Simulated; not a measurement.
# Pt3Na2, r2SCAN with spin-orbit coupling: a self-consistent calculation at fixed positions

Program: an electronic-structure code (development build), plane waves with its own PAW datasets. The cell is a crystal's, with a point defect. It was generated, and needn't be a real material.

## Input

Lengths are in Å, energies in eV and positions fractional. Keys for the starting density, mixing and convergence are left out.

```yaml
crystal:
  lattice:
    - [0.189906, 3.618781, 3.527067]
    - [3.954405, -0.031609, 3.748582]
    - [3.987337, 3.873228, -0.064541]
  atoms:
    - { symbol: Pt, position: [0.993477, 0.483405, 0.520614] }
    - { symbol: Pt, position: [0.497599, 0.550405, 0.998891] }
    - { symbol: Pt, position: [0.508472, 0.016878, 0.484328] }
    - { symbol: Na, position: [0.119043, 0.129268, 0.142467] }
    - { symbol: Na, position: [0.88282, 0.871355, 0.869215] }
kpoints:
  mp_grid: { grid: [5, 4, 4], shift: [0.0, 0.5, 0.0] }
magnetization:
  noncollinear: true
  spin_orbit: true
scf:
  occupations: { method: fermi_dirac }
hamiltonian:
  pseudopotentials: { kind: paw_fr }
  xc: r2scan
basis:
  ecutwfc: 500
```

## Result

- Free energy: -40513.2119 eV per cell, -8102.6424 eV per atom (its zero depends on the PAW datasets)
- Energy extrapolated to zero smearing: -40513.1503 eV per cell
- Valence electrons: 72
- k-points at the start of the run: 40
- Spin: spinor wavefunctions, with every site's spin moment under 0.01 μB

Electrons near each atom are the smooth valence density's integral over a sphere (radii in Å: Pt 1.40, Na 1.40). The spheres may overlap, only waves up to 11 Å⁻¹ are summed, and the values aren't ionic charges.

| Atom | Electrons |
|---|---|
| Pt 1 | 16.94 |
| Pt 2 | 16.94 |
| Pt 3 | 16.93 |
| Na 4 | 8.32 |
| Na 5 | 8.33 |

Long-wave Fourier components of the smooth valence density, as its integral over the cell times exp(-iG·r), in electrons:

| h k l | d, Å | Re | Im |
|---|---|---|---|
| 0 0 1 | 4.481 | -4.12 | 0.17 |
| 0 1 0 | 4.436 | -3.02 | 1.43 |
| 1 1 1 | 4.370 | 30.2 | -4.22 |
| 1 0 0 | 4.092 | -2.68 | 1.02 |
| 0 1 1 | 3.868 | -13.9 | 3.84 |
| 1 0 1 | 3.748 | -13.2 | 1.46 |
| 1 1 0 | 3.659 | -12.6 | -3.62 |
| 1 1 2 | 2.777 | -22.9 | -1.04 |
| 0 1 -1 | 2.728 | 3.27 | 7.91 |
| 1 2 1 | 2.720 | -20.6 | 3.39 |
| 1 -1 0 | 2.614 | 2.55 | 3.10 |
| 1 0 -1 | 2.600 | 3.01 | -2.64 |
| 2 1 1 | 2.521 | -20.7 | 4.58 |
| 1 2 2 | 2.366 | -13.8 | 5.72 |

This state isn't known to be the ground state.
